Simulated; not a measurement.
# B2S2O2, r2SCAN: a self-consistent calculation at fixed positions

Program: an electronic-structure code (development build), plane waves with its own PAW datasets. The cell is a known structure type with other elements put in, at an estimated volume, with no exact symmetry. It was generated, and needn't be a real material.

## Input

Lengths are in Å, energies in eV and positions fractional. Keys for the starting density, mixing and convergence are left out.

```yaml
crystal:
  lattice:
    - [3.35425554, -0.00818899, 0.0237124]
    - [-0.00818899, 3.23626292, -0.05969015]
    - [0.04143271, -0.10429526, 5.75380329]
  atoms:
    - { symbol: B, position: [0.245117, 0.258587, 0.194864] }
    - { symbol: B, position: [0.754104, 0.770546, 0.835318] }
    - { symbol: S, position: [0.275494, 0.252986, 0.636116] }
    - { symbol: S, position: [0.756663, 0.750904, 0.363494] }
    - { symbol: O, position: [0.75892, 0.249836, 0.995136] }
    - { symbol: O, position: [0.218363, 0.754051, 0.029002] }
kpoints:
  mp_grid: { grid: [5, 6, 3], shift: [0.5, 0.0, 0.5] }
magnetization:
  spin_polarized: false
scf:
  occupations: { method: cold, width: 0.0279 }
  lower_state_search: "off"
hamiltonian:
  pseudopotentials: { kind: paw }
  xc: r2scan
basis:
  ecutwfc: 500
```

## Result

- Free energy: -3250.2396 eV per cell, -541.7066 eV per atom (its zero depends on the PAW datasets)
- Energy extrapolated to zero smearing: -3250.2394 eV per cell
- Valence electrons: 30
- k-points at the start of the run: 46
- Spin: not polarised

Electrons near each atom are the smooth valence density's integral over a sphere (radii in Å: B 1.15, S 1.32, O 0.95). The spheres may overlap, only waves up to 11 Å⁻¹ are summed, and the values aren't ionic charges.

| Atom | Electrons |
|---|---|
| B 1 | 2.25 |
| B 2 | 2.27 |
| S 3 | 5.06 |
| S 4 | 5.10 |
| O 5 | 5.61 |
| O 6 | 5.60 |

Long-wave Fourier components of the smooth valence density, as its integral over the cell times exp(-iG·r), in electrons:

| h k l | d, Å | Re | Im |
|---|---|---|---|
| 0 0 1 | 5.750 | 6.63 | -1.01 |
| 1 0 0 | 3.354 | 0.90 | 0.13 |
| 0 1 0 | 3.235 | 0.17 | -0.03 |
| 1 0 1 | 2.915 | 2.04 | -0.20 |
| 1 0 -1 | 2.880 | 0.48 | 0.83 |
| 0 0 2 | 2.875 | 6.28 | -1.00 |
| 0 1 -1 | 2.864 | -2.36 | -0.02 |
| 0 1 1 | 2.776 | 2.63 | 0.19 |
| 1 -1 0 | 2.334 | -3.21 | -0.71 |
| 1 1 0 | 2.323 | 3.28 | 0.83 |
| 1 0 2 | 2.198 | -3.55 | 0.42 |
| 1 -1 1 | 2.190 | -7.70 | 0.07 |
| 0 1 -2 | 2.189 | 1.64 | -0.16 |
| 1 0 -2 | 2.168 | 5.11 | 0.36 |

This state isn't known to be the ground state.
